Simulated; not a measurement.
# O3TiLa, a composed functional: a self-consistent calculation at fixed positions

Program: an electronic-structure code (development build), plane waves with its own PAW datasets. The cell is strained, with displaced atoms. It was generated, and needn't be a real material.

## Input

Lengths are in Å, energies in eV and positions fractional. Keys for the starting density, mixing and convergence are left out.

```yaml
crystal:
  lattice:
    - [3.857005, -0.029333, -0.034578]
    - [-0.029333, 3.935973, 0.08422]
    - [-0.034578, 0.08422, 3.873508]
  atoms:
    - { symbol: O, position: [0.482508, 0.480142, 0.962632] }
    - { symbol: O, position: [0.006585, 0.507139, 0.520767] }
    - { symbol: O, position: [0.480639, 0.993696, 0.508053] }
    - { symbol: Ti, position: [0.488792, 0.517952, 0.489401], spin: 1.0 }
    - { symbol: La, position: [0.001813, 0.976644, 0.999535] }
kpoints:
  mp_grid: { grid: [3, 3, 3], shift: [0, 0, 0] }
magnetization:
  spin_polarized: true
scf:
  occupations: { method: fermi_dirac }
hamiltonian:
  pseudopotentials: { kind: paw }
  xc: { exchange: pbe, correlation: pbe, exx: { coeff: 0.163 } }
basis:
  ecutwfc: 420
```

## Result

The hybrid ran on the mesh above. Its free energy and density were then corrected to a 5×5×5 mesh, by adding the change that a PBE run showed between the two meshes.

- Free energy: -10461.7034 eV per cell, -2092.3407 eV per atom (its zero depends on the PAW datasets)
- Valence electrons: 41
- k-points at the start of the run: 14
- Spin: collinear
- Total spin moment of the cell: about 0.2 μB

Electrons near each atom are the smooth valence density's integral over a sphere (radii in Å: O 0.95, Ti 1.40, La 1.40). The spheres may overlap, only waves up to 11 Å⁻¹ are summed, and the values aren't ionic charges. The spin moments are the program's own, from other spheres that don't overlap.

| Atom | Electrons | Spin moment, μB |
|---|---|---|
| O 1 | 5.80 | 0.00 |
| O 2 | 5.81 | 0.00 |
| O 3 | 5.79 | 0.01 |
| Ti 4 | 12.46 | 0.08 |
| La 5 | 8.14 | 0.02 |

Long-wave Fourier components of the smooth valence density, as the integral over the cell of the density times exp(-iG·r), in electrons:

| h k l | d, Å | Re | Im |
|---|---|---|---|
| 0 1 0 | 3.933 | -7.99 | 1.64 |
| 0 0 1 | 3.870 | -8.09 | 1.57 |
| 1 0 0 | 3.856 | -7.94 | -2.08 |
| 0 1 1 | 2.820 | 6.31 | -2.04 |
| 1 -1 0 | 2.774 | 5.81 | 0.26 |
| 1 0 -1 | 2.756 | 5.90 | 0.88 |
| 1 1 0 | 2.734 | 5.74 | 0.84 |
| 1 0 1 | 2.708 | 5.95 | 0.47 |
| 0 1 -1 | 2.701 | 5.60 | -0.27 |
| 1 -1 -1 | 2.302 | 7.32 | -0.97 |
| 1 1 1 | 2.252 | 6.72 | 1.40 |
| 1 1 -1 | 2.215 | 6.97 | 1.75 |
| 1 -1 1 | 2.210 | 7.05 | -1.23 |
| 0 2 0 | 1.966 | 14.6 | 0.04 |

This state isn't known to be the ground state. The atoms' spin moments are those before the correction to the finer mesh. A hybrid can settle in a wrong state on a partly filled d or f shell, so these values are doubtful.
